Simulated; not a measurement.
# Pt8Yb6, a composed functional: a self-consistent calculation at fixed positions

Program: an electronic-structure code (development build), plane waves with its own PAW datasets. The cell matches entry 1522650 of the Crystallography Open Database, at 1.033 times its volume per atom.

## Input

Lengths are in Å, energies in eV and positions fractional. Keys for the starting density, mixing and convergence are left out.

```yaml
crystal:
  lattice:
    - [6.51320945, 3.76040815, 1.89648204]
    - [-6.51320945, 3.76040815, 1.89648204]
    - [0.0, -7.52080619, 1.89648204]
  atoms:
    - { symbol: Pt, position: [0.0, 0.0, 0.0] }
    - { symbol: Pt, position: [0.551, 0.223, 0.06] }
    - { symbol: Pt, position: [0.06, 0.551, 0.223] }
    - { symbol: Pt, position: [0.223, 0.06, 0.551] }
    - { symbol: Pt, position: [0.449, 0.777, 0.94] }
    - { symbol: Pt, position: [0.94, 0.449, 0.777] }
    - { symbol: Pt, position: [0.777, 0.94, 0.449] }
    - { symbol: Yb, position: [0.281, 0.404, 0.026] }
    - { symbol: Yb, position: [0.026, 0.281, 0.404] }
    - { symbol: Yb, position: [0.404, 0.026, 0.281] }
    - { symbol: Yb, position: [0.719, 0.596, 0.974] }
    - { symbol: Yb, position: [0.974, 0.719, 0.596] }
    - { symbol: Yb, position: [0.596, 0.974, 0.719] }
    - { symbol: Pt, position: [0.5, 0.5, 0.5] }
kpoints:
  mp_grid: { grid: [4, 4, 4], shift: [0.5, 0.5, 0.5] }
magnetization:
  spin_polarized: false
scf:
  occupations: { method: fermi_dirac, width: 0.0101 }
  lower_state_search: standard
hamiltonian:
  pseudopotentials: { kind: paw }
  xc: { exchange: r2scan, correlation: pbe }
basis:
  ecutwfc: 500
```

## Result

- Free energy: -183114.2958 eV per cell, -13079.5926 eV per atom (its zero depends on the PAW datasets)
- Energy extrapolated to zero smearing: -183114.2923 eV per cell
- Valence electrons: 288
- k-points at the start of the run: 12
- Spin: not polarised

Electrons near each atom are the smooth valence density's integral over a sphere (radii in Å: Pt 1.40, Yb 1.40). The spheres may overlap, only waves up to 11 Å⁻¹ are summed, and the values aren't ionic charges.

| Atom | Electrons |
|---|---|
| Pt 1 | 17.10 |
| Pt 2 | 17.06 |
| Pt 3 | 17.06 |
| Pt 4 | 17.06 |
| Pt 5 | 17.06 |
| Pt 6 | 17.06 |
| Pt 7 | 17.06 |
| Yb 8 | 22.13 |
| Yb 9 | 22.13 |
| Yb 10 | 22.13 |
| Yb 11 | 22.13 |
| Yb 12 | 22.13 |
| Yb 13 | 22.13 |
| Pt 14 | 17.01 |

Long-wave Fourier components of the smooth valence density, as its integral over the cell times exp(-iG·r), in electrons:

| h k l | d, Å | Re | Im |
|---|---|---|---|
| 0 1 -1 | 6.513 | 0.08 | 0.00 |
| 1 0 -1 | 6.513 | 0.08 | 0.00 |
| 1 -1 0 | 6.513 | 0.08 | 0.00 |
| 0 0 1 | 5.080 | 3.21 | 0.00 |
| 0 1 0 | 5.080 | 3.21 | 0.00 |
| 1 0 0 | 5.080 | 3.21 | 0.00 |
| 1 1 -1 | 4.006 | 3.31 | 0.00 |
| 1 -1 1 | 4.006 | 3.31 | 0.00 |
| 1 -1 -1 | 4.006 | 3.31 | 0.00 |
| 1 1 -2 | 3.760 | -1.29 | 0.00 |
| 1 -2 1 | 3.760 | -1.29 | 0.00 |
| 2 -1 -1 | 3.760 | -1.29 | 0.00 |
| 0 1 -2 | 3.412 | -27.9 | 0.00 |
| 1 0 -2 | 3.412 | 8.13 | 0.00 |

This state isn't known to be the ground state.
